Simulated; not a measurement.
# Na4Ge4Al4, PBE: a self-consistent calculation at fixed positions

Program: an electronic-structure code (development build), plane waves with its own PAW datasets. The cell is a slab in vacuum. It was generated, and needn't be a real material.

## Input

Lengths are in Å, energies in eV and positions fractional. Keys for the starting density, mixing and convergence are left out.

```yaml
crystal:
  lattice:
    - [4.123444, 0.0, 0.0]
    - [-0.118635, 7.406868, 0.0]
    - [0.0, 0.0, 18.106947]
  atoms:
    - { symbol: Na, position: [0.245135, 0.617264, 0.172666] }
    - { symbol: Na, position: [0.245926, 0.622821, 0.404826] }
    - { symbol: Na, position: [0.742944, 0.381012, 0.058967] }
    - { symbol: Na, position: [0.744847, 0.379709, 0.287271] }
    - { symbol: Ge, position: [0.252204, 0.210177, 0.176878] }
    - { symbol: Ge, position: [0.243407, 0.22021, 0.405351] }
    - { symbol: Ge, position: [0.751746, 0.782496, 0.061343] }
    - { symbol: Ge, position: [0.745579, 0.783618, 0.288821] }
    - { symbol: Al, position: [0.241584, 0.001416, 0.056299] }
    - { symbol: Al, position: [0.230105, 2.8e-05, 0.2884] }
    - { symbol: Al, position: [0.747597, 0.999486, 0.171948] }
    - { symbol: Al, position: [0.728082, 0.007145, 0.403435] }
kpoints:
  mp_grid: { grid: [5, 3, 1], shift: [0.5, 0.5, 0.0] }
magnetization:
  spin_polarized: false
scf:
  occupations: { method: fermi_dirac, width: 0.0123 }
  lower_state_search: "off"
hamiltonian:
  pseudopotentials: { kind: paw }
  xc: pbe
basis:
  ecutwfc: 420
```

## Result

- Free energy: -25275.4432 eV per cell, -2106.2869 eV per atom (its zero depends on the PAW datasets)
- Energy extrapolated to zero smearing: -25275.4432 eV per cell
- Valence electrons: 104
- k-points at the start of the run: 8
- Spin: not polarised

Electrons near each atom are the smooth valence density's integral over a sphere (radii in Å: Na 1.40, Ge 1.40, Al 1.40). The spheres may overlap, only waves up to 11 Å⁻¹ are summed, and the values aren't ionic charges.

| Atom | Electrons |
|---|---|
| Na 1 | 8.30 |
| Na 2 | 8.22 |
| Na 3 | 8.22 |
| Na 4 | 8.30 |
| Ge 5 | 13.06 |
| Ge 6 | 12.85 |
| Ge 7 | 12.88 |
| Ge 8 | 13.02 |
| Al 9 | 1.95 |
| Al 10 | 2.15 |
| Al 11 | 2.17 |
| Al 12 | 1.98 |

Long-wave Fourier components of the smooth valence density, as its integral over the cell times exp(-iG·r), in electrons:

| h k l | d, Å | Re | Im |
|---|---|---|---|
| 0 0 1 | 18.107 | 8.18 | -71.5 |
| 0 0 2 | 9.053 | -9.30 | -2.51 |
| 0 1 0 | 7.407 | -3.98 | -0.01 |
| 0 1 1 | 6.856 | -1.05 | 10.8 |
| 0 1 -1 | 6.856 | 0.55 | 4.98 |
| 0 0 3 | 6.036 | 7.17 | -22.1 |
| 0 1 2 | 5.733 | 2.79 | 0.53 |
| 0 1 -2 | 5.733 | -2.55 | 0.68 |
| 0 1 3 | 4.679 | -4.21 | 13.8 |
| 0 1 -3 | 4.679 | 2.52 | 9.77 |
| 0 0 4 | 4.527 | -8.61 | -3.90 |
| 1 0 1 | 4.020 | -2.33 | 18.7 |
| 1 0 -1 | 4.020 | 1.49 | 18.4 |
| 0 1 4 | 3.862 | 21.5 | 8.85 |

This state isn't known to be the ground state.
